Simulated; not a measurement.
# Ge2Rh3Sm, PBEsol: a self-consistent calculation at fixed positions

Program: an electronic-structure code (development build), plane waves with its own PAW datasets. The cell is a known structure type with other elements put in, then strained and with its atoms displaced. It was generated, and needn't be a real material.

## Input

Lengths are in Å, energies in eV and positions fractional. Keys for the starting density, mixing and convergence are left out.

```yaml
crystal:
  lattice:
    - [5.98702, 0.003456, 0.004694]
    - [-2.990517, 5.230696, -0.059371]
    - [0.002541, -0.035646, 3.214529]
  atoms:
    - { symbol: Ge, position: [0.332593, 0.671131, 0.989933] }
    - { symbol: Ge, position: [0.665495, 0.317447, 0.978242] }
    - { symbol: Rh, position: [0.500061, 0.006025, 0.518097] }
    - { symbol: Rh, position: [0.500151, 0.495686, 0.520729] }
    - { symbol: Rh, position: [0.998925, 0.497921, 0.51835] }
    - { symbol: Sm, position: [0.011993, 0.003824, 0.982566] }
kpoints:
  mp_grid: { grid: [4, 4, 6], shift: [0.0, 0.5, 0.5] }
magnetization:
  spin_polarized: false
scf:
  occupations: { method: fermi_dirac }
  lower_state_search: "off"
hamiltonian:
  pseudopotentials: { kind: paw }
  xc: pbesol
basis:
  ecutwfc: 420
```

## Result

- Free energy: -35666.5183 eV per cell, -5944.4197 eV per atom (its zero depends on the PAW datasets)
- Energy extrapolated to zero smearing: -35666.0671 eV per cell
- Valence electrons: 95
- k-points at the start of the run: 48
- Spin: not polarised

Electrons near each atom are the smooth valence density's integral over a sphere (radii in Å: Ge 1.40, Rh 1.40, Sm 1.40). The spheres may overlap, only waves up to 11 Å⁻¹ are summed, and the values aren't ionic charges.

| Atom | Electrons |
|---|---|
| Ge 1 | 13.79 |
| Ge 2 | 13.99 |
| Rh 3 | 16.70 |
| Rh 4 | 16.54 |
| Rh 5 | 16.61 |
| Sm 6 | 13.65 |

Long-wave Fourier components of the smooth valence density, as its integral over the cell times exp(-iG·r), in electrons:

| h k l | d, Å | Re | Im |
|---|---|---|---|
| 0 1 0 | 5.231 | -12.6 | -1.83 |
| 1 0 0 | 5.199 | -14.0 | -0.91 |
| 1 -1 0 | 5.194 | -15.2 | -1.11 |
| 0 0 1 | 3.214 | -4.62 | 7.16 |
| 1 1 0 | 3.015 | 17.0 | 0.44 |
| 1 -2 0 | 3.012 | 17.0 | -1.94 |
| 2 -1 0 | 2.994 | 17.0 | -0.85 |
| 0 1 -1 | 2.766 | 8.90 | 1.61 |
| 1 -1 1 | 2.748 | 8.27 | -0.64 |
| 1 0 -1 | 2.745 | 9.01 | 0.58 |
| 1 0 1 | 2.722 | 7.87 | -2.13 |
| 1 -1 -1 | 2.718 | 6.84 | 1.70 |
| 0 1 1 | 2.712 | 10.1 | -0.89 |
| 0 2 0 | 2.616 | 24.9 | -1.11 |

This state isn't known to be the ground state.
